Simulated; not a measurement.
# Hg2PbCl6, LDA: a self-consistent calculation at fixed positions

Program: an electronic-structure code (development build), plane waves with its own PAW datasets. The cell is a known structure type with other elements put in, then strained and with its atoms displaced. It was generated, and needn't be a real material.

## Input

Lengths are in Å, energies in eV and positions fractional. Keys for the starting density, mixing and convergence are left out.

```yaml
crystal:
  lattice:
    - [0.024106, 4.931136, 4.82869]
    - [4.949974, 0.069494, 4.783302]
    - [5.058225, 4.993999, -0.038757]
  atoms:
    - { symbol: Hg, position: [0.226949, 0.274398, 0.261723] }
    - { symbol: Hg, position: [0.743313, 0.758804, 0.737841] }
    - { symbol: Pb, position: [0.985818, 0.007974, 0.013226] }
    - { symbol: Cl, position: [0.768827, 0.231071, 0.231534] }
    - { symbol: Cl, position: [0.25107, 0.752203, 0.242176] }
    - { symbol: Cl, position: [0.237679, 0.753543, 0.759056] }
    - { symbol: Cl, position: [0.762755, 0.243137, 0.742325] }
    - { symbol: Cl, position: [0.233448, 0.245808, 0.761029] }
    - { symbol: Cl, position: [0.7517, 0.766711, 0.235608] }
kpoints:
  mp_grid: { grid: [3, 3, 3], shift: [0.0, 0.0, 0.0] }
magnetization:
  spin_polarized: false
scf:
  occupations: { method: fermi_dirac }
  lower_state_search: "off"
hamiltonian:
  pseudopotentials: { kind: paw }
  xc: lda
total_charge: 1
basis:
  ecutwfc: 420
```

## Result

- Free energy: -44916.9163 eV per cell, -4990.7685 eV per atom (its zero depends on the PAW datasets)
- Energy extrapolated to zero smearing: -44916.8404 eV per cell
- Valence electrons: 95
- k-points at the start of the run: 14
- Spin: not polarised

Electrons near each atom are the smooth valence density's integral over a sphere (radii in Å: Hg 1.40, Pb 1.40, Cl 1.28). The spheres may overlap, only waves up to 11 Å⁻¹ are summed, and the values aren't ionic charges.

| Atom | Electrons |
|---|---|
| Hg 1 | 18.14 |
| Hg 2 | 18.14 |
| Pb 3 | 12.47 |
| Cl 4 | 6.25 |
| Cl 5 | 6.09 |
| Cl 6 | 6.04 |
| Cl 7 | 6.09 |
| Cl 8 | 6.14 |
| Cl 9 | 6.17 |

Long-wave Fourier components of the smooth valence density, as its integral over the cell times exp(-iG·r), in electrons:

| h k l | d, Å | Re | Im |
|---|---|---|---|
| 0 0 1 | 5.753 | 10.6 | -0.86 |
| 1 1 1 | 5.693 | 15.0 | -0.45 |
| 1 0 0 | 5.659 | 15.1 | 1.12 |
| 0 1 0 | 5.589 | 11.4 | -0.34 |
| 0 1 1 | 4.990 | -10.9 | 1.48 |
| 1 0 1 | 4.926 | -11.3 | -2.39 |
| 1 1 0 | 4.825 | -11.3 | 0.68 |
| 1 1 2 | 3.554 | 27.8 | -2.42 |
| 1 0 -1 | 3.499 | 27.6 | 3.36 |
| 1 -1 0 | 3.460 | 27.1 | 8.33 |
| 2 1 1 | 3.450 | 27.6 | 2.65 |
| 0 1 -1 | 3.444 | 27.5 | -1.78 |
| 1 2 1 | 3.439 | 27.3 | -4.31 |
| 0 1 2 | 3.033 | 11.0 | -2.29 |

This state isn't known to be the ground state.
